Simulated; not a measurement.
# H2S, BLYP: a self-consistent calculation at fixed positions

Program: an electronic-structure code (development build), plane waves with its own PAW datasets. The cell is strained, with displaced atoms. It was generated, and needn't be a real material.

## Input

Lengths are in Å, energies in eV and positions fractional. Keys for the starting density, mixing and convergence are left out.

```yaml
crystal:
  lattice:
    - [0.066667, 2.821224, 2.81468]
    - [2.784576, 0.063534, 2.817814]
    - [2.805124, 2.844905, 0.042986]
  atoms:
    - { symbol: H, position: [0.221139, 0.187725, 0.298065] }
    - { symbol: H, position: [0.704094, 0.772848, 0.798914] }
    - { symbol: S, position: [0.992511, 0.019162, 0.005811] }
kpoints:
  mp_grid: { grid: [6, 6, 6], shift: [0.5, 0.0, 0.0] }
magnetization:
  spin_polarized: false
scf:
  occupations: { method: fermi_dirac }
  lower_state_search: "off"
hamiltonian:
  pseudopotentials: { kind: paw }
  xc: blyp
basis:
  ecutwfc: 420
```

## Result

- Free energy: -934.4698 eV per cell, -311.4899 eV per atom (its zero depends on the PAW datasets)
- Energy extrapolated to zero smearing: -934.4601 eV per cell
- Valence electrons: 8
- k-points at the start of the run: 108
- Spin: not polarised

Electrons near each atom are the smooth valence density's integral over a sphere (radii in Å: H 0.66, S 1.32). The spheres may overlap, only waves up to 11 Å⁻¹ are summed, and the values aren't ionic charges.

| Atom | Electrons |
|---|---|
| H 1 | 0.41 |
| H 2 | 0.41 |
| S 3 | 4.85 |

Long-wave Fourier components of the smooth valence density, as the integral over the cell of the density times exp(-iG·r), in electrons:

| h k l | d, Å | Re | Im |
|---|---|---|---|
| 1 1 1 | 3.283 | 2.65 | -0.34 |
| 0 0 1 | 3.217 | 2.81 | -0.10 |
| 0 1 0 | 3.185 | 3.03 | -0.30 |
| 1 0 0 | 3.180 | 2.71 | 0.10 |
| 1 0 1 | 2.800 | 1.22 | 0.09 |
| 1 1 0 | 2.794 | 1.27 | -0.57 |
| 0 1 1 | 2.760 | 1.18 | -0.15 |
| 1 1 2 | 1.997 | 1.34 | -0.27 |
| 2 1 1 | 1.992 | 1.34 | 0.17 |
| 1 2 1 | 1.980 | 1.23 | -0.03 |
| 0 1 -1 | 1.964 | 1.21 | 0.22 |
| 1 0 -1 | 1.948 | 1.17 | 0.40 |
| 1 -1 0 | 1.936 | 1.19 | 0.17 |
| 2 1 2 | 1.710 | 0.37 | 0.00 |

This state isn't known to be the ground state.
